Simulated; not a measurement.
# Ta7C7, PBE: a self-consistent calculation at fixed positions

Program: an electronic-structure code (development build), plane waves with its own PAW datasets. The cell is a slab in vacuum. It was generated, and needn't be a real material.

## Input

Lengths are in Å, energies in eV and positions fractional. Keys for the starting density, mixing and convergence are left out.

```yaml
crystal:
  lattice:
    - [5.539943, 0.0, 0.0]
    - [-0.966484, 3.068409, 0.0]
    - [0.0, 0.0, 25.72621121]
  atoms:
    - { symbol: Ta, position: [0.861168, 0.070425, 0.33040233] }
    - { symbol: Ta, position: [0.46341, 0.360608, 0.38024528] }
    - { symbol: Ta, position: [0.978072, 0.621045, 0.43599996] }
    - { symbol: Ta, position: [0.513151, 0.855678, 0.48241947] }
    - { symbol: Ta, position: [0.064574, 0.127622, 0.5368669] }
    - { symbol: Ta, position: [0.631641, 0.429294, 0.59164654] }
    - { symbol: Ta, position: [0.193354, 0.671423, 0.6404242] }
    - { symbol: C, position: [0.166497, 0.704457, 0.35056891] }
    - { symbol: C, position: [0.753676, 0.023424, 0.40774856] }
    - { symbol: C, position: [0.241457, 0.227064, 0.45365602] }
    - { symbol: C, position: [0.782342, 0.482005, 0.51337823] }
    - { symbol: C, position: [0.333638, 0.783757, 0.5586821] }
    - { symbol: C, position: [0.858455, 0.05506, 0.6209665] }
    - { symbol: C, position: [0.431992, 0.267344, 0.66959768] }
kpoints:
  mp_grid: { grid: [4, 6, 1], shift: [0.0, 0.5, 0.0] }
magnetization:
  spin_polarized: false
scf:
  occupations: { method: fermi_dirac }
  lower_state_search: "off"
hamiltonian:
  pseudopotentials: { kind: paw }
  xc: pbe
efield:
  axis: 3
  dipole_correction: true
basis:
  ecutwfc: 420
```

## Result

- Free energy: -71281.5577 eV per cell, -5091.5398 eV per atom (its zero depends on the PAW datasets)
- Energy extrapolated to zero smearing: -71281.4701 eV per cell
- Valence electrons: 119
- k-points at the start of the run: 12
- Spin: not polarised

Electrons near each atom are the smooth valence density's integral over a sphere (radii in Å: Ta 1.40, C 1.06). The spheres may overlap, only waves up to 11 Å⁻¹ are summed, and the values aren't ionic charges.

| Atom | Electrons |
|---|---|
| Ta 1 | 11.18 |
| Ta 2 | 11.27 |
| Ta 3 | 11.69 |
| Ta 4 | 11.47 |
| Ta 5 | 11.43 |
| Ta 6 | 11.48 |
| Ta 7 | 11.25 |
| C 8 | 3.64 |
| C 9 | 4.14 |
| C 10 | 4.04 |
| C 11 | 4.01 |
| C 12 | 3.99 |
| C 13 | 3.79 |
| C 14 | 3.60 |

Long-wave Fourier components of the smooth valence density, as its integral over the cell times exp(-iG·r), in electrons:

| h k l | d, Å | Re | Im |
|---|---|---|---|
| 0 0 1 | 25.726 | -93.6 | -5.13 |
| 0 0 2 | 12.863 | 37.2 | 4.51 |
| 0 0 3 | 8.575 | 9.75 | 0.55 |
| 0 0 4 | 6.432 | -22.4 | -3.59 |
| 1 0 0 | 5.284 | 2.30 | 0.36 |
| 1 0 1 | 5.176 | 7.49 | -4.16 |
| 1 0 -1 | 5.176 | -9.56 | 3.73 |
| 0 0 5 | 5.145 | 8.27 | 1.01 |
| 1 0 2 | 4.888 | -8.80 | 2.89 |
| 1 0 -2 | 4.888 | 6.79 | -2.44 |
| 1 0 3 | 4.499 | -0.41 | 1.58 |
| 1 0 -3 | 4.499 | 1.91 | -2.86 |
| 0 0 6 | 4.288 | 8.11 | 4.04 |
| 1 0 4 | 4.083 | 10.7 | -3.90 |

This state isn't known to be the ground state.
